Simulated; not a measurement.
# SmAs, PBE +U with spin-orbit coupling: a self-consistent calculation at fixed positions

Program: an electronic-structure code (development build), plane waves with its own PAW datasets. The cell is a known structure type with other elements put in, at an estimated volume. It was generated, and needn't be a real material.

## Input

Lengths are in Å, energies in eV and positions fractional. Keys for the starting density, mixing and convergence are left out.

```yaml
crystal:
  lattice:
    - [0.0, 2.96084695, 2.96084695]
    - [2.96084695, 0.0, 2.96084695]
    - [2.96084695, 2.96084695, 0.0]
  atoms:
    - { symbol: Sm, position: [0.0, 0.0, 0.0] }
    - { symbol: As, position: [0.5, 0.5, 0.5] }
kpoints:
  mp_grid: { grid: [5, 5, 5], shift: [0.0, 0.0, 0.0] }
magnetization:
  noncollinear: true
  spin_orbit: true
scf:
  occupations: { method: fermi_dirac, width: 0.0318 }
hamiltonian:
  pseudopotentials: { kind: paw_fr }
  xc: pbe
  hubbard:
    projectors: all-electron-ortho-atomic
    sites: [{ species: Sm, l: f, u: 4.09, j: 0.37 }]
basis:
  ecutwfc: 420
```

## Result

- Free energy: -13108.5022 eV per cell, -6554.2511 eV per atom (its zero depends on the PAW datasets)
- Energy extrapolated to zero smearing: -13108.4957 eV per cell
- Valence electrons: 31
- k-points at the start of the run: 10
- Spin: spinor wavefunctions, with every site's spin moment under 0.01 μB

Electrons near each atom are the smooth valence density's integral over a sphere (radii in Å: Sm 1.40, As 1.40). The spheres may overlap, only waves up to 11 Å⁻¹ are summed, and the values aren't ionic charges.

| Atom | Electrons |
|---|---|
| Sm 1 | 13.73 |
| As 2 | 14.18 |

Eigenvalues of the Hubbard occupation matrices (spin and orbital together):

- Sm 1 4f: 0.00 0.00 0.01 0.01 0.01 0.01 0.01 0.01 0.90 0.90 0.90 0.90 0.98 0.98

Long-wave Fourier components of the smooth valence density, as its integral over the cell times exp(-iG·r), in electrons:

| h k l | d, Å | Re | Im |
|---|---|---|---|
| 0 1 0 | 3.419 | -1.19 | 0.00 |
| 1 0 0 | 3.419 | -1.19 | 0.00 |
| 0 0 1 | 3.419 | -1.19 | 0.00 |
| 1 1 1 | 3.419 | -1.19 | 0.00 |
| 0 1 1 | 2.961 | 18.6 | 0.00 |
| 1 0 1 | 2.961 | 18.6 | 0.00 |
| 1 1 0 | 2.961 | 18.6 | 0.00 |
| 0 1 -1 | 2.094 | 13.0 | 0.00 |
| 1 0 -1 | 2.094 | 13.0 | 0.00 |
| 1 1 2 | 2.094 | 13.0 | 0.00 |
| 1 2 1 | 2.094 | 13.0 | 0.00 |
| 1 -1 0 | 2.094 | 13.0 | 0.00 |
| 2 1 1 | 2.094 | 13.0 | 0.00 |
| 0 2 1 | 1.786 | -2.11 | 0.00 |

A later search on this cell and these settings reached a state 1393 meV per atom lower, so the state above isn't the ground state. An open f shell has many self-consistent states, and a run often ends in a higher one.
